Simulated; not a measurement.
# TlO, PBE: a self-consistent calculation at fixed positions

Program: an electronic-structure code (development build), plane waves with its own PAW datasets. The cell is a known structure type with other elements put in, then strained and with its atoms displaced. It was generated, and needn't be a real material.

## Input

Lengths are in Å, energies in eV and positions fractional. Keys for the starting density, mixing and convergence are left out.

```yaml
crystal:
  lattice:
    - [3.666421, -0.021269, -0.076959]
    - [-0.021269, 3.583804, -0.076042]
    - [-0.133395, -0.131805, 6.609935]
  atoms:
    - { symbol: Tl, position: [0.024341, 0.975104, 0.007473] }
    - { symbol: O, position: [0.50113, 0.505853, 0.489916] }
kpoints:
  mp_grid: { grid: [5, 5, 3], shift: [0.0, 0.5, 0.5] }
magnetization:
  spin_polarized: false
scf:
  occupations: { method: cold, width: 0.0681 }
  lower_state_search: "off"
hamiltonian:
  pseudopotentials: { kind: paw }
  xc: pbe
basis:
  ecutwfc: 420
```

## Result

- Free energy: -12005.9527 eV per cell, -6002.9763 eV per atom (its zero depends on the PAW datasets)
- Energy extrapolated to zero smearing: -12005.9517 eV per cell
- Valence electrons: 19
- k-points at the start of the run: 38
- Spin: not polarised

Electrons near each atom are the smooth valence density's integral over a sphere (radii in Å: Tl 1.40, O 0.95). The spheres may overlap, only waves up to 11 Å⁻¹ are summed, and the values aren't ionic charges.

| Atom | Electrons |
|---|---|
| Tl 1 | 11.07 |
| O 2 | 5.15 |

Long-wave Fourier components of the smooth valence density, as its integral over the cell times exp(-iG·r), in electrons:

| h k l | d, Å | Re | Im |
|---|---|---|---|
| 0 0 1 | 6.601 | 5.08 | -0.89 |
| 1 0 0 | 3.664 | 3.24 | -1.22 |
| 0 1 0 | 3.581 | 3.09 | 1.43 |
| 0 0 2 | 3.301 | 12.2 | -0.13 |
| 1 0 -1 | 3.261 | 12.0 | -1.13 |
| 0 1 -1 | 3.204 | 11.7 | 1.02 |
| 1 0 1 | 3.148 | 11.6 | -1.18 |
| 0 1 1 | 3.095 | 11.5 | 0.91 |
| 1 -1 0 | 2.578 | 9.33 | -1.64 |
| 1 1 0 | 2.545 | 9.45 | -0.14 |
| 1 0 -2 | 2.505 | 2.02 | 0.15 |
| 0 1 -2 | 2.479 | 1.79 | 1.95 |
| 1 1 -1 | 2.422 | 1.73 | 0.65 |
| 1 0 2 | 2.403 | 1.70 | -1.71 |

This state isn't known to be the ground state.
